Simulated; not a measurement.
# SCH4, revPBE0: a self-consistent calculation at fixed positions

Program: an electronic-structure code (development build), plane waves with its own PAW datasets. The system is an isolated atom, molecule or cluster in a periodic box.

## Input

Lengths are in Å, energies in eV and positions fractional. Keys for the starting density, mixing and convergence are left out.

```yaml
crystal:
  lattice:
    - [11.676096, 0.0, 0.0]
    - [0.0, 10.857052, 0.0]
    - [0.0, 0.0, 11.637431]
  atoms:
    - { symbol: S, position: [0.575915781, 0.413236494, 0.554112194] }
    - { symbol: C, position: [0.465025569, 0.496039231, 0.473705424] }
    - { symbol: H, position: [0.615750856, 0.511378223, 0.614474186] }
    - { symbol: H, position: [0.48820913, 0.495912093, 0.385525814] }
    - { symbol: H, position: [0.384249144, 0.453219583, 0.485907995] }
    - { symbol: H, position: [0.463087208, 0.586763506, 0.50411958] }
kpoints:
  mp_grid: { grid: [1, 1, 1], shift: [0, 0, 0] }
magnetization:
  spin_polarized: false
scf:
  occupations: { method: fixed }
hamiltonian:
  pseudopotentials: { kind: paw }
  xc: revpbe0
basis:
  ecutwfc: 420
```

## Result

- Free energy: -1221.2018 eV per cell, -203.5336 eV per atom (its zero depends on the PAW datasets)
- Valence electrons: 14
- k-points at the start of the run: 1
- Spin: not polarised

Electrons near each atom are the smooth valence density's integral over a sphere (radii in Å: S 1.32, C 1.06, H 0.66). The spheres may overlap, only waves up to 11 Å⁻¹ are summed, and the values aren't ionic charges.

| Atom | Electrons |
|---|---|
| S 1 | 5.63 |
| C 2 | 4.60 |
| H 3 | 0.76 |
| H 4 | 0.92 |
| H 5 | 0.92 |
| H 6 | 0.94 |

Long-wave Fourier components of the smooth valence density, as its integral over the cell times exp(-iG·r), in electrons:

| h k l | d, Å | Re | Im |
|---|---|---|---|
| 1 0 0 | 11.676 | -12.2 | 1.54 |
| 0 0 1 | 11.637 | -12.5 | 1.23 |
| 0 1 0 | 10.857 | -12.3 | -2.88 |
| 1 0 1 | 8.242 | 9.50 | -2.05 |
| 1 0 -1 | 8.242 | 12.3 | -0.33 |
| 1 1 0 | 7.951 | 11.9 | 1.26 |
| 1 -1 0 | 7.951 | 9.51 | -3.44 |
| 0 1 1 | 7.939 | 11.9 | 1.68 |
| 0 1 -1 | 7.939 | 10.1 | 3.38 |
| 1 1 1 | 6.565 | -10.2 | -0.32 |
| 1 1 -1 | 6.565 | -11.2 | -2.20 |
| 1 -1 1 | 6.565 | -6.56 | 3.00 |
| 1 -1 -1 | 6.565 | -10.5 | 2.70 |
| 2 0 0 | 5.838 | 7.79 | -1.95 |

This state isn't known to be the ground state.
